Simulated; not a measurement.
# PbNiF6, a composed functional: a self-consistent calculation at fixed positions

Program: an electronic-structure code (development build), plane waves with its own PAW datasets. The cell is strained, with displaced atoms. It was generated, and needn't be a real material.

## Input

Lengths are in Å, energies in eV and positions fractional. Keys for the starting density, mixing and convergence are left out.

```yaml
crystal:
  lattice:
    - [2.669823, 4.595823, 0.021525]
    - [-2.52714, 4.513445, 0.050672]
    - [-0.073668, -2.999083, 4.722997]
  atoms:
    - { symbol: Pb, position: [0.510461, 0.486553, 0.46524] }
    - { symbol: Ni, position: [0.976095, 0.007696, 0.974061] }
    - { symbol: F, position: [0.25788, 0.611911, 0.73866] }
    - { symbol: F, position: [0.917311, 0.234471, 0.753472] }
    - { symbol: F, position: [0.655079, 0.874245, 0.774575] }
    - { symbol: F, position: [0.776256, 0.376, 0.225778] }
    - { symbol: F, position: [0.074147, 0.786187, 0.209398] }
    - { symbol: F, position: [0.387958, 0.100552, 0.234545] }
kpoints:
  mp_grid: { grid: [4, 4, 4], shift: [0.0, 0.5, 0.0] }
magnetization:
  spin_polarized: false
scf:
  occupations: { method: cold, width: 0.0434 }
  lower_state_search: "off"
hamiltonian:
  pseudopotentials: { kind: paw }
  xc:
    exchange: { pbe: { weight: 1.0, kappa: 0.739, mu: 0.2221 } }
    correlation: { pbe: { weight: 1.0, beta: 0.0304 } }
basis:
  ecutwfc: 420
```

## Result

- Free energy: -22656.3422 eV per cell, -2832.0428 eV per atom (its zero depends on the PAW datasets)
- Energy extrapolated to zero smearing: -22656.3425 eV per cell
- Valence electrons: 74
- k-points at the start of the run: 32
- Spin: not polarised

Electrons near each atom are the smooth valence density's integral over a sphere (radii in Å: Pb 1.40, Ni 1.38, F 0.96). The spheres may overlap, only waves up to 11 Å⁻¹ are summed, and the values aren't ionic charges.

| Atom | Electrons |
|---|---|
| Pb 1 | 12.03 |
| Ni 2 | 18.11 |
| F 3 | 6.65 |
| F 4 | 6.68 |
| F 5 | 6.70 |
| F 6 | 6.69 |
| F 7 | 6.67 |
| F 8 | 6.67 |

Long-wave Fourier components of the smooth valence density, as its integral over the cell times exp(-iG·r), in electrons:

| h k l | d, Å | Re | Im |
|---|---|---|---|
| 0 0 1 | 4.746 | 9.22 | 0.56 |
| 1 0 0 | 4.353 | 8.74 | 4.22 |
| 1 1 -1 | 4.316 | 6.84 | 0.51 |
| 0 1 0 | 4.271 | 7.72 | -1.25 |
| 1 1 0 | 3.864 | 26.6 | 1.53 |
| 1 0 -1 | 3.852 | 26.5 | -1.56 |
| 0 1 -1 | 3.745 | 28.2 | -1.74 |
| 1 0 1 | 2.807 | 17.5 | 6.02 |
| 0 1 1 | 2.804 | 16.8 | 2.69 |
| 1 1 -2 | 2.783 | 15.4 | -1.70 |
| 2 1 -1 | 2.657 | 3.21 | 2.60 |
| 1 -1 0 | 2.597 | 8.02 | 2.29 |
| 1 2 -1 | 2.585 | 2.43 | -0.41 |
| 1 1 1 | 2.432 | 4.57 | 2.29 |

This state isn't known to be the ground state.
